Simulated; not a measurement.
# Ba2Zn2P2F2, r2SCAN: a self-consistent calculation at fixed positions

Program: an electronic-structure code (development build), plane waves with its own PAW datasets. The cell is strained, with displaced atoms. It was generated, and needn't be a real material.

## Input

Lengths are in Å, energies in eV and positions fractional. Keys for the starting density, mixing and convergence are left out.

```yaml
crystal:
  lattice:
    - [4.122192, -0.027347, 0.01262]
    - [-0.027347, 4.154204, 0.007475]
    - [0.028716, 0.017008, 9.634595]
  atoms:
    - { symbol: Ba, position: [0.216772, 0.238252, 0.344912] }
    - { symbol: Ba, position: [0.741374, 0.744908, 0.658339] }
    - { symbol: Zn, position: [0.236132, 0.733095, 0.012074] }
    - { symbol: Zn, position: [0.743637, 0.265804, 0.999699] }
    - { symbol: P, position: [0.778344, 0.747032, 0.166258] }
    - { symbol: P, position: [0.19004, 0.207904, 0.842227] }
    - { symbol: F, position: [0.253715, 0.734529, 0.499892] }
    - { symbol: F, position: [0.740779, 0.257985, 0.498354] }
kpoints:
  mp_grid: { grid: [5, 4, 2], shift: [0.5, 0.0, 0.0] }
magnetization:
  spin_polarized: false
scf:
  occupations: { method: methfessel_paxton, width: 0.0257 }
  lower_state_search: "off"
hamiltonian:
  pseudopotentials: { kind: paw }
  xc: r2scan
basis:
  ecutwfc: 500
```

## Result

- Free energy: -21728.5718 eV per cell, -2716.0715 eV per atom (its zero depends on the PAW datasets)
- Energy extrapolated to zero smearing: -21728.5718 eV per cell
- Valence electrons: 68
- k-points at the start of the run: 22
- Spin: not polarised

Electrons near each atom are the smooth valence density's integral over a sphere (radii in Å: Ba 1.40, Zn 1.40, P 1.39, F 0.96). The spheres may overlap, only waves up to 11 Å⁻¹ are summed, and the values aren't ionic charges.

| Atom | Electrons |
|---|---|
| Ba 1 | 7.39 |
| Ba 2 | 7.37 |
| Zn 3 | 11.22 |
| Zn 4 | 11.22 |
| P 5 | 4.52 |
| P 6 | 4.48 |
| F 7 | 6.76 |
| F 8 | 6.76 |

Long-wave Fourier components of the smooth valence density, as its integral over the cell times exp(-iG·r), in electrons:

| h k l | d, Å | Re | Im |
|---|---|---|---|
| 0 0 1 | 9.634 | 4.32 | -0.96 |
| 0 0 2 | 4.817 | 25.2 | -1.06 |
| 0 1 0 | 4.154 | -1.96 | 0.08 |
| 1 0 0 | 4.122 | 2.46 | 0.29 |
| 0 1 1 | 3.820 | -3.61 | 0.31 |
| 0 1 -1 | 3.809 | 2.08 | -0.32 |
| 1 0 1 | 3.798 | -2.86 | -0.63 |
| 1 0 -1 | 3.781 | 5.51 | 0.74 |
| 0 0 3 | 3.212 | 9.15 | -2.01 |
| 0 1 2 | 3.151 | 9.05 | 0.53 |
| 1 0 2 | 3.141 | 8.03 | 0.86 |
| 0 1 -2 | 3.140 | -14.7 | -1.48 |
| 1 0 -2 | 3.123 | -9.40 | -1.40 |
| 1 -1 0 | 2.945 | -17.5 | -0.57 |

This state isn't known to be the ground state.
